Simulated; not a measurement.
# Al2N6Ti8, PBE: a self-consistent calculation at fixed positions

Program: an electronic-structure code (development build), plane waves with its own PAW datasets. The cell matches entry 1526338 of the Crystallography Open Database, at 1.017 times its volume per atom.

## Input

Lengths are in Å, energies in eV and positions fractional. Keys for the starting density, mixing and convergence are left out.

```yaml
crystal:
  lattice:
    - [1.503717, 2.604513, 0.0]
    - [-1.503717, 2.604513, 0.0]
    - [0.0, 0.0, 23.524553]
  atoms:
    - { symbol: Al, position: [0.3333, 0.3334, 0.25] }
    - { symbol: Al, position: [0.6666, 0.6667, 0.75] }
    - { symbol: "N", position: [0.0, 0.0, 0.0] }
    - { symbol: "N", position: [0.0, 0.0, 0.5] }
    - { symbol: Ti, position: [0.0, 0.0, 0.1547] }
    - { symbol: Ti, position: [0.0, 0.0, 0.6547] }
    - { symbol: Ti, position: [0.0, 0.0, 0.3453] }
    - { symbol: Ti, position: [0.0, 0.0, 0.8453] }
    - { symbol: Ti, position: [0.3333, 0.3334, 0.0542] }
    - { symbol: Ti, position: [0.6666, 0.6667, 0.5542] }
    - { symbol: Ti, position: [0.3333, 0.3334, 0.4458] }
    - { symbol: Ti, position: [0.6667, 0.6667, 0.9458] }
    - { symbol: "N", position: [0.6667, 0.6666, 0.10496] }
    - { symbol: "N", position: [0.3334, 0.3333, 0.60496] }
    - { symbol: "N", position: [0.6667, 0.6666, 0.39504] }
    - { symbol: "N", position: [0.3333, 0.3333, 0.89504] }
kpoints:
  mp_grid: { grid: [7, 7, 1], shift: [0.0, 0.0, 0.5] }
magnetization:
  spin_polarized: false
scf:
  occupations: { method: fermi_dirac }
  lower_state_search: "off"
hamiltonian:
  pseudopotentials: { kind: paw }
  xc: pbe
basis:
  ecutwfc: 420
```

## Result

- Free energy: -23399.8943 eV per cell, -1462.4934 eV per atom (its zero depends on the PAW datasets)
- Energy extrapolated to zero smearing: -23399.8165 eV per cell
- Valence electrons: 132
- k-points at the start of the run: 25
- Spin: not polarised

Electrons near each atom are the smooth valence density's integral over a sphere (radii in Å: Al 1.40, N 1.02, Ti 1.40). The spheres may overlap, only waves up to 11 Å⁻¹ are summed, and the values aren't ionic charges.

| Atom | Electrons |
|---|---|
| Al 1 | 2.16 |
| Al 2 | 2.16 |
| N 3 | 4.99 |
| N 4 | 4.99 |
| Ti 5 | 11.33 |
| Ti 6 | 11.33 |
| Ti 7 | 11.33 |
| Ti 8 | 11.33 |
| Ti 9 | 11.57 |
| Ti 10 | 11.57 |
| Ti 11 | 11.57 |
| Ti 12 | 11.57 |
| N 13 | 5.05 |
| N 14 | 5.05 |
| N 15 | 5.05 |
| N 16 | 5.05 |

Long-wave Fourier components of the smooth valence density, as its integral over the cell times exp(-iG·r), in electrons:

| h k l | d, Å | Re | Im |
|---|---|---|---|
| 0 0 2 | 11.762 | 28.1 | 0.00 |
| 0 0 4 | 5.881 | -24.5 | 0.00 |
| 0 0 6 | 3.921 | 10.5 | 0.00 |
| 0 0 8 | 2.941 | -9.33 | 0.00 |
| 0 1 0 | 2.604 | 12.6 | 0.00 |
| 1 0 0 | 2.604 | 12.6 | 0.00 |
| 1 1 0 | 2.604 | 12.6 | 0.00 |
| 0 1 1 | 2.589 | -1.53 | 0.00 |
| 0 1 -1 | 2.589 | 1.53 | 0.00 |
| 1 0 1 | 2.589 | -1.52 | 0.00 |
| 1 0 -1 | 2.589 | 1.53 | 0.00 |
| 1 1 1 | 2.589 | 1.52 | 0.00 |
| 1 1 -1 | 2.589 | -1.53 | 0.00 |
| 0 1 2 | 2.543 | -14.3 | 0.00 |

This state isn't known to be the ground state.
